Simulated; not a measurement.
# Au3Ti3Sn3, a composed functional: a self-consistent calculation at fixed positions

Program: an electronic-structure code (development build), plane waves with its own PAW datasets. The cell is disordered. It was generated, and needn't be a real material.

## Input

Lengths are in Å, energies in eV and positions fractional. Keys for the starting density, mixing and convergence are left out.

```yaml
crystal:
  lattice:
    - [6.084558, 0.071298, 0.899786]
    - [0.201001, 5.241392, 1.035272]
    - [-0.622275, -0.658227, 5.87211]
  atoms:
    - { symbol: Au, position: [0.826568, 0.50272, 0.075141] }
    - { symbol: Au, position: [0.228679, 0.340938, 0.208363] }
    - { symbol: Au, position: [0.60706, 0.149488, 0.904301] }
    - { symbol: Ti, position: [0.449455, 0.783774, 0.231078] }
    - { symbol: Ti, position: [0.039226, 0.957183, 0.994357] }
    - { symbol: Ti, position: [0.753261, 0.64061, 0.609413] }
    - { symbol: Sn, position: [0.189617, 0.523853, 0.76188] }
    - { symbol: Sn, position: [0.309653, 0.066189, 0.602654] }
    - { symbol: Sn, position: [0.874034, 0.124719, 0.420113] }
kpoints:
  mp_grid: { grid: [3, 4, 3], shift: [0.0, 0.5, 0.5] }
magnetization:
  spin_polarized: false
scf:
  occupations: { method: fermi_dirac, width: 0.0402 }
  lower_state_search: "off"
hamiltonian:
  pseudopotentials: { kind: paw }
  xc:
    exchange: { pbe: { weight: 1.0, kappa: 1.176, mu: 0.2248 } }
    correlation: pbe
basis:
  ecutwfc: 420
```

## Result

- Free energy: -65115.1200 eV per cell, -7235.0133 eV per atom (its zero depends on the PAW datasets)
- Energy extrapolated to zero smearing: -65115.0929 eV per cell
- Valence electrons: 135
- k-points at the start of the run: 18
- Spin: not polarised

Electrons near each atom are the smooth valence density's integral over a sphere (radii in Å: Au 1.40, Ti 1.40, Sn 1.40). The spheres may overlap, only waves up to 11 Å⁻¹ are summed, and the values aren't ionic charges.

| Atom | Electrons |
|---|---|
| Au 1 | 17.99 |
| Au 2 | 17.99 |
| Au 3 | 17.88 |
| Ti 4 | 10.62 |
| Ti 5 | 10.71 |
| Ti 6 | 10.56 |
| Sn 7 | 12.35 |
| Sn 8 | 12.45 |
| Sn 9 | 12.32 |

Long-wave Fourier components of the smooth valence density, as its integral over the cell times exp(-iG·r), in electrons:

| h k l | d, Å | Re | Im |
|---|---|---|---|
| 1 0 0 | 6.129 | 5.78 | -0.42 |
| 0 0 1 | 5.920 | 17.4 | -4.30 |
| 0 1 0 | 5.315 | -2.63 | -17.2 |
| 1 0 1 | 4.332 | -1.29 | 1.96 |
| 1 0 -1 | 4.188 | 4.46 | 10.9 |
| 1 1 0 | 4.171 | -16.1 | -3.37 |
| 0 1 1 | 4.114 | -12.6 | 1.21 |
| 1 -1 0 | 3.876 | -4.09 | -1.16 |
| 0 1 -1 | 3.813 | -5.60 | -10.4 |
| 1 1 1 | 3.551 | -15.4 | 10.7 |
| 1 -1 -1 | 3.295 | -28.0 | 0.01 |
| 1 1 -1 | 3.284 | 18.2 | 10.6 |
| 1 -1 1 | 3.193 | 5.03 | -19.6 |
| 2 0 0 | 3.065 | -22.8 | 4.44 |

This state isn't known to be the ground state.
